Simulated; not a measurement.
# Cu4Si2Zr3, r2SCAN: a self-consistent calculation at fixed positions

Program: an electronic-structure code (development build), plane waves with its own PAW datasets. The cell matches entry 1539121 of the Crystallography Open Database, at 1.040 times its volume per atom.

## Input

Lengths are in Å, energies in eV and positions fractional. Keys for the starting density, mixing and convergence are left out.

```yaml
crystal:
  lattice:
    - [3.227533, 5.590247, 0.0]
    - [-3.227533, 5.590247, 0.0]
    - [0.0, 0.0, 4.031883]
  atoms:
    - { symbol: Cu, position: [0.0, 0.0, 0.5] }
    - { symbol: Cu, position: [0.249, 0.751, 0.0] }
    - { symbol: Cu, position: [0.751, 0.0, 0.0] }
    - { symbol: Cu, position: [0.0, 0.249, 0.0] }
    - { symbol: Si, position: [0.3333, 0.3334, 0.0] }
    - { symbol: Si, position: [0.6667, 0.6666, 0.0] }
    - { symbol: Zr, position: [0.58, 0.42, 0.5] }
    - { symbol: Zr, position: [0.42, 0.0, 0.5] }
    - { symbol: Zr, position: [0.0, 0.58, 0.5] }
kpoints:
  mp_grid: { grid: [3, 3, 5], shift: [0.0, 0.0, 0.0] }
magnetization:
  spin_polarized: false
scf:
  occupations: { method: fermi_dirac }
  lower_state_search: "off"
hamiltonian:
  pseudopotentials: { kind: paw }
  xc: r2scan
basis:
  ecutwfc: 500
```

## Result

- Free energy: -40393.0982 eV per cell, -4488.1220 eV per atom (its zero depends on the PAW datasets)
- Energy extrapolated to zero smearing: -40393.0431 eV per cell
- Valence electrons: 120
- k-points at the start of the run: 12
- Spin: not polarised

Electrons near each atom are the smooth valence density's integral over a sphere (radii in Å: Cu 1.40, Si 1.40, Zr 1.40). The spheres may overlap, only waves up to 11 Å⁻¹ are summed, and the values aren't ionic charges.

| Atom | Electrons |
|---|---|
| Cu 1 | 18.79 |
| Cu 2 | 18.71 |
| Cu 3 | 18.71 |
| Cu 4 | 18.71 |
| Si 5 | 3.66 |
| Si 6 | 3.66 |
| Zr 7 | 9.99 |
| Zr 8 | 9.99 |
| Zr 9 | 9.99 |

Long-wave Fourier components of the smooth valence density, as its integral over the cell times exp(-iG·r), in electrons:

| h k l | d, Å | Re | Im |
|---|---|---|---|
| 0 1 0 | 5.590 | 25.2 | 0.00 |
| 1 0 0 | 5.590 | 25.2 | 0.00 |
| 1 1 0 | 5.590 | 25.2 | 0.00 |
| 0 0 1 | 4.032 | 13.0 | 0.00 |
| 0 1 1 | 3.270 | 3.68 | 0.00 |
| 0 1 -1 | 3.270 | 3.68 | 0.00 |
| 1 0 1 | 3.270 | 3.68 | 0.00 |
| 1 0 -1 | 3.270 | 3.68 | 0.00 |
| 1 1 1 | 3.270 | 3.68 | 0.00 |
| 1 1 -1 | 3.270 | 3.68 | 0.00 |
| 1 2 0 | 3.228 | -4.86 | 18.5 |
| 1 -1 0 | 3.228 | -4.86 | 18.5 |
| 2 1 0 | 3.228 | -4.86 | -18.5 |
| 0 2 0 | 2.795 | 10.2 | 0.00 |

This state isn't known to be the ground state.
